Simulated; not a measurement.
# Ga3PrPd2, r2SCAN: a self-consistent calculation at fixed positions

Program: an electronic-structure code (development build), plane waves with its own PAW datasets. The cell is a known structure type with other elements put in, at an estimated volume. It was generated, and needn't be a real material.

## Input

Lengths are in Å, energies in eV and positions fractional. Keys for the starting density, mixing and convergence are left out.

```yaml
crystal:
  lattice:
    - [5.441837, 0.0, 0.0]
    - [-2.720919, 4.71277, 0.0]
    - [0.0, 0.0, 4.274223]
  atoms:
    - { symbol: Ga, position: [0.5, 0.0, 0.5] }
    - { symbol: Ga, position: [0.5, 0.5, 0.5] }
    - { symbol: Ga, position: [0.0, 0.5, 0.5] }
    - { symbol: Pr, position: [0.0, 0.0, 0.0] }
    - { symbol: Pd, position: [0.3333, 0.6667, 0.0] }
    - { symbol: Pd, position: [0.6666, 0.3333, 0.0] }
kpoints:
  mp_grid: { grid: [4, 4, 4], shift: [0.0, 0.0, 0.0] }
magnetization:
  spin_polarized: false
scf:
  occupations: { method: cold, width: 0.035 }
  lower_state_search: standard
hamiltonian:
  pseudopotentials: { kind: paw }
  xc: r2scan
basis:
  ecutwfc: 500
```

## Result

- Free energy: -32294.0193 eV per cell, -5382.3365 eV per atom (its zero depends on the PAW datasets)
- Energy extrapolated to zero smearing: -32294.0187 eV per cell
- Valence electrons: 88
- k-points at the start of the run: 21
- Spin: not polarised

Electrons near each atom are the smooth valence density's integral over a sphere (radii in Å: Ga 1.40, Pr 1.40, Pd 1.40). The spheres may overlap, only waves up to 11 Å⁻¹ are summed, and the values aren't ionic charges.

| Atom | Electrons |
|---|---|
| Ga 1 | 12.16 |
| Ga 2 | 12.16 |
| Ga 3 | 12.16 |
| Pr 4 | 10.25 |
| Pd 5 | 17.46 |
| Pd 6 | 17.46 |

Long-wave Fourier components of the smooth valence density, as the integral over the cell of the density times exp(-iG·r), in electrons:

| h k l | d, Å | Re | Im |
|---|---|---|---|
| 0 1 0 | 4.713 | -17.1 | 0.00 |
| 1 -1 0 | 4.713 | -17.1 | 0.00 |
| 1 0 0 | 4.713 | -17.1 | 0.00 |
| 0 0 1 | 4.274 | 5.13 | 0.00 |
| 0 1 1 | 3.166 | 3.11 | 0.00 |
| 0 1 -1 | 3.166 | 3.11 | 0.00 |
| 1 0 1 | 3.166 | 3.11 | 0.00 |
| 1 0 -1 | 3.166 | 3.11 | 0.00 |
| 1 -1 1 | 3.166 | 3.11 | 0.00 |
| 1 -1 -1 | 3.166 | 3.11 | 0.00 |
| 1 1 0 | 2.721 | 17.5 | 0.01 |
| 1 -2 0 | 2.721 | 17.5 | 0.01 |
| 2 -1 0 | 2.721 | 17.5 | 0.01 |
| 0 2 0 | 2.356 | 17.8 | 0.00 |

This state isn't known to be the ground state. Spin polarisation was switched off, and a magnetic state may lie much lower.
